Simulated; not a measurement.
# SrRe5, a composed functional: a self-consistent calculation at fixed positions

Program: an electronic-structure code (development build), plane waves with its own PAW datasets. The cell is a known structure type with other elements put in, then strained and with its atoms displaced. It was generated, and needn't be a real material.

## Input

Lengths are in Å, energies in eV and positions fractional. Keys for the starting density, mixing and convergence are left out.

```yaml
crystal:
  lattice:
    - [2.563851, 4.443217, 0.004901]
    - [-2.562815, 4.442619, -0.005309]
    - [0.008375, -0.000194, 4.204233]
  atoms:
    - { symbol: Sr, position: [0.989835, 0.992558, 0.972317] }
    - { symbol: Re, position: [0.360262, 0.295079, 0.988882] }
    - { symbol: Re, position: [0.695471, 0.620776, 0.930766] }
    - { symbol: Re, position: [0.53103, 0.473695, 0.495809] }
    - { symbol: Re, position: [0.476877, 0.99953, 0.488563] }
    - { symbol: Re, position: [8.8e-05, 0.53891, 0.482563] }
kpoints:
  mp_grid: { grid: [2, 2, 3], shift: [0, 0, 0] }
magnetization:
  spin_polarized: false
scf:
  occupations: { method: fermi_dirac, width: 0.0406 }
hamiltonian:
  pseudopotentials: { kind: paw }
  xc: { exchange: pbe, correlation: pbe, exx: { coeff: 0.186 } }
basis:
  ecutwfc: 420
```

## Result

The hybrid ran on the mesh above. Its free energy and density were then corrected to a 4×4×4 mesh, by adding the change that a PBE run showed between the two meshes.

- Free energy: -57874.8615 eV per cell, -9645.8102 eV per atom (its zero depends on the PAW datasets)
- Valence electrons: 85
- k-points at the start of the run: 8
- Spin: not polarised

Electrons near each atom are the smooth valence density's integral over a sphere (radii in Å: Sr 1.40, Re 1.40). The spheres may overlap, only waves up to 11 Å⁻¹ are summed, and the values aren't ionic charges.

| Atom | Electrons |
|---|---|
| Sr 1 | 8.49 |
| Re 2 | 14.16 |
| Re 3 | 14.38 |
| Re 4 | 14.42 |
| Re 5 | 14.35 |
| Re 6 | 14.35 |

Long-wave Fourier components of the smooth valence density, as its integral over the cell times exp(-iG·r), in electrons:

| h k l | d, Å | Re | Im |
|---|---|---|---|
| 1 1 0 | 4.443 | -14.8 | 0.52 |
| 1 0 0 | 4.441 | -15.0 | 2.92 |
| 0 1 0 | 4.440 | -15.2 | -1.83 |
| 0 0 1 | 4.204 | -5.45 | 4.26 |
| 1 0 1 | 3.058 | 1.98 | -0.28 |
| 0 1 -1 | 3.058 | 6.64 | -1.79 |
| 1 1 -1 | 3.054 | 2.12 | -0.37 |
| 1 1 1 | 3.054 | 7.72 | 0.28 |
| 1 0 -1 | 3.048 | 7.97 | 1.45 |
| 0 1 1 | 3.047 | 3.08 | -4.71 |
| 2 1 0 | 2.565 | 10.5 | 4.50 |
| 1 2 0 | 2.564 | 8.98 | 0.30 |
| 1 -1 0 | 2.563 | 9.04 | -10.7 |
| 2 2 0 | 2.221 | 12.7 | -1.73 |

This state isn't known to be the ground state.
